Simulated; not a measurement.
# B3N6LiSr4, r2SCAN: a self-consistent calculation at fixed positions

Program: an electronic-structure code (development build), plane waves with its own PAW datasets. The cell is a known structure type with other elements put in, at an estimated volume, with no exact symmetry. It was generated, and needn't be a real material.

## Input

Lengths are in Å, energies in eV and positions fractional. Keys for the starting density, mixing and convergence are left out.

```yaml
crystal:
  lattice:
    - [-3.74889374, 3.76689438, 3.85491183]
    - [4.00479025, -3.72396583, 4.06787879]
    - [3.78499596, 3.76006805, -3.81198328]
  atoms:
    - { symbol: B, position: [0.973476, 0.492377, 0.48073] }
    - { symbol: B, position: [0.497455, 0.998167, 0.485039] }
    - { symbol: B, position: [0.509803, 0.49562, 0.001661] }
    - { symbol: "N", position: [0.019162, 0.340449, 0.338375] }
    - { symbol: "N", position: [0.308142, 0.99431, 0.321343] }
    - { symbol: "N", position: [0.977996, 0.656835, 0.67664] }
    - { symbol: "N", position: [0.690452, 0.04143, 0.721832] }
    - { symbol: "N", position: [0.334707, 0.323202, 0.992879] }
    - { symbol: "N", position: [0.691379, 0.66607, 0.981792] }
    - { symbol: Li, position: [0.997357, 0.993883, 0.005223] }
    - { symbol: Sr, position: [0.51502, 0.493969, 0.49428] }
    - { symbol: Sr, position: [0.493153, 0.005764, 0.996113] }
    - { symbol: Sr, position: [0.997522, 0.997056, 0.520776] }
    - { symbol: Sr, position: [0.006524, 0.497354, 0.994072] }
kpoints:
  mp_grid: { grid: [4, 3, 4], shift: [0.0, 0.5, 0.0] }
magnetization:
  spin_polarized: false
scf:
  occupations: { method: gaussian, width: 0.1787 }
  lower_state_search: "off"
hamiltonian:
  pseudopotentials: { kind: paw }
  xc: r2scan
basis:
  ecutwfc: 500
```

## Result

- Free energy: -17219.8921 eV per cell, -1229.9923 eV per atom (its zero depends on the PAW datasets)
- Energy extrapolated to zero smearing: -17219.8921 eV per cell
- Valence electrons: 82
- k-points at the start of the run: 26
- Spin: not polarised

Electrons near each atom are the smooth valence density's integral over a sphere (radii in Å: B 1.15, N 1.02, Li 1.40, Sr 1.40). The spheres may overlap, only waves up to 11 Å⁻¹ are summed, and the values aren't ionic charges.

| Atom | Electrons |
|---|---|
| B 1 | 4.25 |
| B 2 | 4.00 |
| B 3 | 3.97 |
| N 4 | 5.04 |
| N 5 | 5.08 |
| N 6 | 5.04 |
| N 7 | 4.89 |
| N 8 | 5.08 |
| N 9 | 4.91 |
| Li 10 | 2.54 |
| Sr 11 | 8.03 |
| Sr 12 | 8.02 |
| Sr 13 | 8.00 |
| Sr 14 | 8.04 |

Long-wave Fourier components of the smooth valence density, as the integral over the cell of the density times exp(-iG·r), in electrons:

| h k l | d, Å | Re | Im |
|---|---|---|---|
| 0 1 0 | 5.735 | -0.23 | -1.85 |
| 1 0 0 | 5.482 | 2.13 | 1.17 |
| 0 0 1 | 5.433 | 2.28 | 1.99 |
| 0 1 -1 | 5.424 | 1.32 | -0.65 |
| 1 -1 0 | 5.385 | 0.81 | -3.30 |
| 1 0 -1 | 5.374 | 2.33 | -1.02 |
| 1 1 -1 | 3.955 | -5.22 | 1.67 |
| 1 -1 -1 | 3.889 | -5.22 | 0.40 |
| 1 -1 1 | 3.763 | -5.37 | 0.55 |
| 1 1 0 | 3.281 | -10.7 | 0.07 |
| 0 1 1 | 3.252 | -8.10 | 0.63 |
| 0 2 -1 | 3.246 | -12.8 | -0.91 |
| 1 -2 0 | 3.219 | -11.7 | -0.52 |
| 1 0 1 | 3.167 | -13.1 | 0.66 |

This state isn't known to be the ground state.
